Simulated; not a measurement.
# N2Nb2Cr2, a composed functional: a self-consistent calculation at fixed positions

Program: an electronic-structure code (development build), plane waves with its own PAW datasets. The cell is strained, with displaced atoms. It was generated, and needn't be a real material.

## Input

Lengths are in Å, energies in eV and positions fractional. Keys for the starting density, mixing and convergence are left out.

```yaml
crystal:
  lattice:
    - [2.996837, 4.4e-05, -5.4e-05]
    - [4.4e-05, 2.996888, 1.2e-05]
    - [-0.000131, 2.9e-05, 7.293361]
  atoms:
    - { symbol: "N", position: [0.01064, 0.49914, 0.344913] }
    - { symbol: "N", position: [0.52652, 0.961181, 0.657785] }
    - { symbol: Nb, position: [0.935714, 0.506021, 0.676569], spin: 1.0 }
    - { symbol: Nb, position: [0.549638, 0.042363, 0.323451], spin: 1.0 }
    - { symbol: Cr, position: [0.962004, 0.473117, 0.101971], spin: 3.0 }
    - { symbol: Cr, position: [0.498167, 0.995157, 0.931813], spin: 3.0 }
kpoints:
  mp_grid: { grid: [6, 6, 3], shift: [0, 0, 0] }
magnetization:
  spin_polarized: true
scf:
  occupations: { method: fermi_dirac }
hamiltonian:
  pseudopotentials: { kind: paw }
  xc: { preset: r2scan0, exx: 0.1 }
basis:
  ecutwfc: 500
```

## Result

- Free energy: -16662.2396 eV per cell, -2777.0399 eV per atom (its zero depends on the PAW datasets)
- Energy extrapolated to zero smearing: -16662.2186 eV per cell
- Valence electrons: 64
- k-points at the start of the run: 56
- Spin: collinear
- Total spin moment of the cell: about 0.5 μB

Electrons near each atom are the smooth valence density's integral over a sphere (radii in Å: N 1.02, Nb 1.40, Cr 1.40). The spheres may overlap, only waves up to 11 Å⁻¹ are summed, and the values aren't ionic charges. The spin moments are the program's own, from other spheres that don't overlap.

| Atom | Electrons | Spin moment, μB |
|---|---|---|
| N 1 | 5.36 | -0.02 |
| N 2 | 5.31 | 0.00 |
| Nb 3 | 12.04 | -0.18 |
| Nb 4 | 12.06 | 0.22 |
| Cr 5 | 14.55 | -1.22 |
| Cr 6 | 13.96 | 1.77 |

Long-wave Fourier components of the smooth valence density, as the integral over the cell of the density times exp(-iG·r), in electrons:

| h k l | d, Å | Re | Im |
|---|---|---|---|
| 0 0 1 | 7.293 | 6.89 | -2.35 |
| 0 0 2 | 3.647 | -2.96 | -2.10 |
| 0 1 0 | 2.997 | -0.20 | -2.05 |
| 1 0 0 | 2.997 | -0.46 | 7.33 |
| 0 1 1 | 2.772 | -2.18 | 2.46 |
| 1 0 -1 | 2.772 | -1.32 | 3.25 |
| 0 1 -1 | 2.772 | 4.64 | -4.02 |
| 1 0 1 | 2.772 | -0.91 | -4.21 |
| 0 0 3 | 2.431 | 15.1 | 0.03 |
| 1 0 -2 | 2.315 | -5.46 | 13.4 |
| 0 1 2 | 2.315 | 3.27 | 15.8 |
| 0 1 -2 | 2.315 | 2.53 | -15.4 |
| 1 0 2 | 2.315 | 0.02 | -16.8 |
| 1 1 0 | 2.119 | -25.3 | -2.31 |

This state isn't known to be the ground state. A hybrid can settle in a wrong state on a partly filled d or f shell, so these values are doubtful.
